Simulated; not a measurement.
# Tm2O2I2, r2SCAN +U: a self-consistent calculation at fixed positions

Program: an electronic-structure code (development build), plane waves with its own PAW datasets. The cell is a known structure type with other elements put in, at an estimated volume. It was generated, and needn't be a real material.

## Input

Lengths are in Å, energies in eV and positions fractional. Keys for the starting density, mixing and convergence are left out.

```yaml
crystal:
  lattice:
    - [3.93772, 0.0, 0.0]
    - [0.0, 3.93772, 0.0]
    - [0.0, 0.0, 8.829512]
  atoms:
    - { symbol: Tm, position: [0.0, 0.5, 0.131], spin: 2.0 }
    - { symbol: Tm, position: [0.5, 0.0, 0.869], spin: -2.0 }
    - { symbol: O, position: [0.0, 0.0, 0.0] }
    - { symbol: O, position: [0.5, 0.5, 0.0] }
    - { symbol: I, position: [0.0, 0.5, 0.672] }
    - { symbol: I, position: [0.5, 0.0, 0.328] }
kpoints:
  mp_grid: { grid: [5, 5, 2], shift: [0.0, 0.0, 0.5] }
magnetization:
  spin_polarized: true
scf:
  occupations: { method: fermi_dirac, width: 0.1339 }
hamiltonian:
  pseudopotentials: { kind: paw }
  xc: r2scan
  hubbard:
    projectors: all-electron-ortho-atomic
    sites:
      - { species: Tm, l: f, u_eff: 2.16 }
      - { species: O, l: p, u_eff: 0.0 }
    v: [{ species: [Tm, O], l: [f, p], v: 1.57, r_cut: 2.74 }]
basis:
  ecutwfc: 500
```

## Result

- Free energy: -42050.3338 eV per cell, -7008.3890 eV per atom (its zero depends on the PAW datasets)
- Energy extrapolated to zero smearing: -42050.3316 eV per cell
- Valence electrons: 92
- k-points at the start of the run: 25 (the crystal's symmetry wasn't imposed)
- Spin: collinear
- Total spin moment of the cell: about 0.0 μB

Electrons near each atom are the smooth valence density's integral over a sphere (radii in Å: Tm 1.40, O 0.95, I 1.40). The spheres may overlap, only waves up to 11 Å⁻¹ are summed, and the values aren't ionic charges. The spin moments are the program's own, from other spheres that don't overlap.

| Atom | Electrons | Spin moment, μB |
|---|---|---|
| Tm 1 | 20.72 | 1.93 |
| Tm 2 | 20.72 | -1.93 |
| O 3 | 5.74 | 0.00 |
| O 4 | 5.74 | 0.00 |
| I 5 | 15.19 | 0.00 |
| I 6 | 15.19 | 0.00 |

Long-wave Fourier components of the smooth valence density, as its integral over the cell times exp(-iG·r), in electrons:

| h k l | d, Å | Re | Im |
|---|---|---|---|
| 0 0 1 | 8.829 | 26.2 | 0.00 |
| 0 0 2 | 4.415 | -6.49 | 0.00 |
| 0 1 1 | 3.596 | 0.00 | 4.38 |
| 0 1 -1 | 3.596 | 0.00 | -4.38 |
| 1 0 1 | 3.596 | 0.00 | -4.37 |
| 1 0 -1 | 3.596 | 0.00 | 4.39 |
| 0 0 3 | 2.943 | 4.60 | 0.00 |
| 0 1 2 | 2.939 | 0.00 | 47.3 |
| 0 1 -2 | 2.939 | 0.00 | -47.3 |
| 1 0 2 | 2.939 | 0.00 | -47.2 |
| 1 0 -2 | 2.939 | 0.00 | 47.3 |
| 1 1 0 | 2.784 | -39.9 | 0.00 |
| 1 -1 0 | 2.784 | -39.9 | 0.00 |
| 1 1 1 | 2.655 | -2.80 | 0.00 |

This state isn't known to be the ground state. An open f shell has many self-consistent states, and a run often ends in a higher one.
